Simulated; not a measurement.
# Co2CuO6Na7, r2SCAN: a self-consistent calculation at fixed positions

Program: an electronic-structure code (development build), plane waves with its own PAW datasets. The cell is a known structure type with other elements put in, then strained and with its atoms displaced. It was generated, and needn't be a real material.

## Input

Lengths are in Å, energies in eV and positions fractional. Keys for the starting density, mixing and convergence are left out.

```yaml
crystal:
  lattice:
    - [-0.017165, 4.148159, -0.006531]
    - [5.128693, -2.095353, 0.010835]
    - [0.168726, 0.015233, -10.156877]
  atoms:
    - { symbol: Co, position: [0.583065, 0.182411, 0.754215] }
    - { symbol: Co, position: [0.392557, 0.842411, 0.252789] }
    - { symbol: Cu, position: [0.01085, 0.012205, 0.994202] }
    - { symbol: O, position: [0.671799, 0.342261, 0.596981] }
    - { symbol: O, position: [0.354688, 0.629094, 0.396158] }
    - { symbol: O, position: [0.311225, 0.644083, 0.111149] }
    - { symbol: O, position: [0.706582, 0.382887, 0.889977] }
    - { symbol: Na, position: [0.289483, 0.558601, 0.898822] }
    - { symbol: Na, position: [0.694528, 0.451523, 0.113817] }
    - { symbol: Na, position: [0.52066, 0.018004, 0.508343] }
    - { symbol: Na, position: [0.842096, 0.698799, 0.720515] }
    - { symbol: Na, position: [0.141131, 0.294083, 0.284755] }
    - { symbol: O, position: [0.416096, 0.820865, 0.737668] }
    - { symbol: O, position: [0.611563, 0.18523, 0.261307] }
    - { symbol: Na, position: [0.234372, 0.45578, 0.589656] }
    - { symbol: Na, position: [0.764836, 0.502471, 0.386624] }
kpoints:
  mp_grid: { grid: [5, 4, 2], shift: [0.5, 0.5, 0.5] }
magnetization:
  spin_polarized: false
scf:
  occupations: { method: fermi_dirac }
  lower_state_search: "off"
hamiltonian:
  pseudopotentials: { kind: paw }
  xc: r2scan
basis:
  ecutwfc: 500
```

## Result

- Free energy: -30723.8512 eV per cell, -1920.2407 eV per atom (its zero depends on the PAW datasets)
- Energy extrapolated to zero smearing: -30723.6619 eV per cell
- Valence electrons: 152
- k-points at the start of the run: 20
- Spin: not polarised

Electrons near each atom are the smooth valence density's integral over a sphere (radii in Å: Co 1.39, Cu 1.40, O 0.95, Na 1.40). The spheres may overlap, only waves up to 11 Å⁻¹ are summed, and the values aren't ionic charges.

| Atom | Electrons |
|---|---|
| Co 1 | 17.71 |
| Co 2 | 17.68 |
| Cu 3 | 17.91 |
| O 4 | 5.79 |
| O 5 | 5.73 |
| O 6 | 5.64 |
| O 7 | 5.66 |
| Na 8 | 8.67 |
| Na 9 | 8.69 |
| Na 10 | 8.81 |
| Na 11 | 8.71 |
| Na 12 | 8.81 |
| O 13 | 5.68 |
| O 14 | 5.76 |
| Na 15 | 8.72 |
| Na 16 | 8.83 |

Long-wave Fourier components of the smooth valence density, as its integral over the cell times exp(-iG·r), in electrons:

| h k l | d, Å | Re | Im |
|---|---|---|---|
| 0 0 1 | 10.157 | 4.87 | -0.61 |
| 0 1 0 | 5.119 | -5.60 | -5.01 |
| 0 0 2 | 5.079 | -17.5 | 2.69 |
| 0 1 1 | 4.600 | 19.9 | 3.12 |
| 0 1 -1 | 4.544 | 0.69 | 1.82 |
| 1 -1 0 | 3.856 | -23.9 | -2.37 |
| 1 0 0 | 3.833 | -25.8 | -0.30 |
| 0 1 2 | 3.633 | -0.74 | -2.76 |
| 1 -1 -1 | 3.608 | 7.60 | -3.63 |
| 1 -1 1 | 3.601 | 31.7 | 1.13 |
| 1 0 1 | 3.597 | 4.52 | -2.52 |
| 0 1 -2 | 3.578 | -0.99 | -0.84 |
| 1 0 -1 | 3.576 | 33.8 | -1.13 |
| 0 0 3 | 3.386 | 15.1 | 4.42 |

This state isn't known to be the ground state.
